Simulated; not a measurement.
# O3Se2Co2La2, PBE: a self-consistent calculation at fixed positions

Program: an electronic-structure code (development build), plane waves with its own PAW datasets. The cell is strained, with displaced atoms. It was generated, and needn't be a real material.

## Input

Lengths are in Å, energies in eV and positions fractional. Keys for the starting density, mixing and convergence are left out.

```yaml
crystal:
  lattice:
    - [-0.046307, 4.050498, -0.050209]
    - [4.082257, -0.046307, -0.003645]
    - [2.026224, 2.115716, -9.082829]
  atoms:
    - { symbol: O, position: [0.246353, 0.743628, 0.50906] }
    - { symbol: O, position: [0.728869, 0.254752, 0.493759] }
    - { symbol: O, position: [0.472232, 0.50878, 0.99872] }
    - { symbol: Se, position: [0.139567, 0.116862, 0.805639] }
    - { symbol: Se, position: [0.873745, 0.905971, 0.18939] }
    - { symbol: Co, position: [0.033922, 0.549323, 0.981061] }
    - { symbol: Co, position: [0.482558, 0.004837, 0.988513] }
    - { symbol: La, position: [0.732833, 0.670291, 0.620746] }
    - { symbol: La, position: [0.316265, 0.319501, 0.38185] }
kpoints:
  mp_grid: { grid: [5, 5, 2], shift: [0.0, 0.5, 0.5] }
magnetization:
  spin_polarized: false
scf:
  occupations: { method: fermi_dirac }
  lower_state_search: "off"
hamiltonian:
  pseudopotentials: { kind: paw }
  xc: pbe
basis:
  ecutwfc: 420
```

## Result

- Free energy: -35400.4891 eV per cell, -3933.3877 eV per atom (its zero depends on the PAW datasets)
- Energy extrapolated to zero smearing: -35400.3499 eV per cell
- Valence electrons: 106
- k-points at the start of the run: 25
- Spin: not polarised

Electrons near each atom are the smooth valence density's integral over a sphere (radii in Å: O 0.95, Se 1.40, Co 1.39, La 1.40). The spheres may overlap, only waves up to 11 Å⁻¹ are summed, and the values aren't ionic charges.

| Atom | Electrons |
|---|---|
| O 1 | 5.80 |
| O 2 | 5.78 |
| O 3 | 5.62 |
| Se 4 | 15.12 |
| Se 5 | 15.01 |
| Co 6 | 16.74 |
| Co 7 | 16.55 |
| La 8 | 8.46 |
| La 9 | 8.42 |

Long-wave Fourier components of the smooth valence density, as its integral over the cell times exp(-iG·r), in electrons:

| h k l | d, Å | Re | Im |
|---|---|---|---|
| 0 0 1 | 9.054 | 23.5 | 3.53 |
| 0 0 2 | 4.527 | 25.8 | 4.81 |
| 0 1 1 | 3.983 | 13.4 | 2.21 |
| 0 1 0 | 3.980 | 9.80 | 2.57 |
| 1 0 1 | 3.972 | 14.4 | -4.49 |
| 1 0 0 | 3.930 | 8.11 | -5.64 |
| 1 0 2 | 3.402 | 3.30 | -5.59 |
| 0 1 2 | 3.385 | 0.04 | 2.93 |
| 0 1 -1 | 3.377 | -0.47 | 5.45 |
| 1 0 -1 | 3.324 | -7.84 | -6.13 |
| 0 0 3 | 3.018 | 5.10 | 6.45 |
| 1 -1 0 | 2.908 | -0.85 | -3.38 |
| 1 1 1 | 2.842 | -0.55 | -0.05 |
| 1 -1 1 | 2.782 | -4.41 | -2.34 |

This state isn't known to be the ground state.
